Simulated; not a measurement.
# EuSi2Ir5, a composed functional: a self-consistent calculation at fixed positions

Program: an electronic-structure code (development build), plane waves with its own PAW datasets. The cell is a crystal's, with a point defect. It was generated, and needn't be a real material.

## Input

Lengths are in Å, energies in eV and positions fractional. Keys for the starting density, mixing and convergence are left out.

```yaml
crystal:
  lattice:
    - [4.322999, 0.005378, -0.035625]
    - [0.005378, 4.328595, -0.0082]
    - [-0.07024, -0.016167, 8.493829]
  atoms:
    - { symbol: Eu, position: [0.019185, 0.029252, 0.480075] }
    - { symbol: Si, position: [0.98621, 0.984205, 0.965829] }
    - { symbol: Ir, position: [0.988632, 0.462178, 0.177784] }
    - { symbol: Ir, position: [0.500848, 0.044584, 0.174412] }
    - { symbol: Ir, position: [0.973148, 0.481391, 0.821311] }
    - { symbol: Ir, position: [0.495028, 0.968347, 0.830152] }
    - { symbol: Ir, position: [0.515223, 0.511874, 0.35234] }
    - { symbol: Si, position: [0.502269, 0.511444, 0.625386] }
kpoints:
  mp_grid: { grid: [4, 4, 2], shift: [0.0, 0.0, 0.0] }
magnetization:
  spin_polarized: false
scf:
  occupations: { method: gaussian, width: 0.0384 }
  lower_state_search: standard
hamiltonian:
  pseudopotentials: { kind: paw }
  xc: { exchange: r2scan, correlation: pbe }
basis:
  ecutwfc: 500
```

## Result

- Free energy: -69784.3956 eV per cell, -8723.0495 eV per atom (its zero depends on the PAW datasets)
- Energy extrapolated to zero smearing: -69784.3941 eV per cell
- Valence electrons: 110
- k-points at the start of the run: 20
- Spin: not polarised

Electrons near each atom are the smooth valence density's integral over a sphere (radii in Å: Eu 1.40, Si 1.40, Ir 1.40). The spheres may overlap, only waves up to 11 Å⁻¹ are summed, and the values aren't ionic charges.

| Atom | Electrons |
|---|---|
| Eu 1 | 14.54 |
| Si 2 | 3.65 |
| Ir 3 | 15.80 |
| Ir 4 | 15.80 |
| Ir 5 | 15.82 |
| Ir 6 | 15.84 |
| Ir 7 | 16.10 |
| Si 8 | 3.43 |

Long-wave Fourier components of the smooth valence density, as its integral over the cell times exp(-iG·r), in electrons:

| h k l | d, Å | Re | Im |
|---|---|---|---|
| 0 0 1 | 8.493 | 4.73 | -11.6 |
| 0 1 0 | 4.329 | -1.20 | -6.54 |
| 1 0 0 | 4.322 | -0.95 | 2.75 |
| 0 0 2 | 4.247 | -20.2 | 14.7 |
| 1 0 -1 | 3.878 | -1.99 | -5.45 |
| 0 1 -1 | 3.862 | 5.86 | -7.71 |
| 0 1 1 | 3.851 | -6.31 | 6.52 |
| 1 0 1 | 3.827 | -1.96 | 9.27 |
| 1 1 0 | 3.062 | -17.6 | -9.96 |
| 1 -1 0 | 3.055 | -17.9 | 0.58 |
| 1 0 -2 | 3.054 | 12.9 | 3.54 |
| 0 1 -2 | 3.037 | 19.3 | 6.34 |
| 0 1 2 | 3.026 | 8.96 | -4.42 |
| 1 0 2 | 3.005 | 10.4 | -8.85 |

This state isn't known to be the ground state.
